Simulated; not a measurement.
# In5CoHo, PBE +U: a self-consistent calculation at fixed positions

Program: an electronic-structure code (development build), plane waves with its own PAW datasets. The cell is strained, with displaced atoms. It was generated, and needn't be a real material.

## Input

Lengths are in Å, energies in eV and positions fractional. Keys for the starting density, mixing and convergence are left out.

```yaml
crystal:
  lattice:
    - [4.434112, 0.025661, 0.059696]
    - [0.025661, 4.470831, 0.091332]
    - [0.097297, 0.148858, 7.328305]
  atoms:
    - { symbol: In, position: [0.943971, 0.490643, 0.297026] }
    - { symbol: In, position: [0.503057, 0.011359, 0.30857] }
    - { symbol: In, position: [0.035095, 0.500156, 0.693363] }
    - { symbol: In, position: [0.460825, 0.012639, 0.674695] }
    - { symbol: Co, position: [0.022829, 0.00238, 0.485639], spin: 3.0 }
    - { symbol: In, position: [0.51027, 0.501447, 0.990964] }
    - { symbol: Ho, position: [0.054363, 0.000399, 0.004235], spin: -4.0 }
kpoints:
  mp_grid: { grid: [4, 4, 3], shift: [0.0, 0.0, 0.5] }
magnetization:
  spin_polarized: true
scf:
  occupations: { method: fermi_dirac }
hamiltonian:
  pseudopotentials: { kind: paw }
  xc: pbe
  hubbard:
    projectors: atomic
    sites:
      - { species: Co, l: d, u_eff: 5.17 }
      - { species: Ho, l: f, u_eff: 5.46 }
basis:
  ecutwfc: 420
```

## Result

- Free energy: -44431.7690 eV per cell, -6347.3956 eV per atom (its zero depends on the PAW datasets)
- Energy extrapolated to zero smearing: -44431.7258 eV per cell
- Valence electrons: 103
- k-points at the start of the run: 26
- Spin: collinear
- Total spin moment of the cell: about -3.0 μB

Electrons near each atom are the smooth valence density's integral over a sphere (radii in Å: In 1.40, Co 1.39, Ho 1.40). The spheres may overlap, only waves up to 11 Å⁻¹ are summed, and the values aren't ionic charges. The spin moments are the program's own, from other spheres that don't overlap.

| Atom | Electrons | Spin moment, μB |
|---|---|---|
| In 1 | 11.63 | 0.00 |
| In 2 | 11.71 | 0.00 |
| In 3 | 11.60 | 0.00 |
| In 4 | 11.69 | 0.00 |
| Co 5 | 16.91 | 1.07 |
| In 6 | 11.60 | 0.01 |
| Ho 7 | 18.91 | -4.06 |

Long-wave Fourier components of the smooth valence density, as its integral over the cell times exp(-iG·r), in electrons:

| h k l | d, Å | Re | Im |
|---|---|---|---|
| 0 0 1 | 7.322 | -2.21 | -2.03 |
| 0 1 0 | 4.468 | 21.5 | -2.22 |
| 1 0 0 | 4.433 | 19.9 | -8.05 |
| 0 1 1 | 3.885 | -9.77 | -1.49 |
| 1 0 1 | 3.837 | -0.06 | -3.28 |
| 1 0 -1 | 3.748 | -13.2 | -0.50 |
| 0 1 -1 | 3.747 | -8.68 | 3.37 |
| 0 0 2 | 3.661 | 11.9 | 0.61 |
| 1 1 0 | 3.164 | 3.06 | -9.37 |
| 1 -1 0 | 3.130 | 3.13 | -10.2 |
| 1 1 1 | 2.956 | 15.1 | -3.35 |
| 0 1 2 | 2.890 | 20.0 | 1.34 |
| 1 -1 -1 | 2.888 | 19.5 | -1.50 |
| 1 -1 1 | 2.868 | 15.4 | -2.24 |

This state isn't known to be the ground state. An open f shell has many self-consistent states, and a run often ends in a higher one.
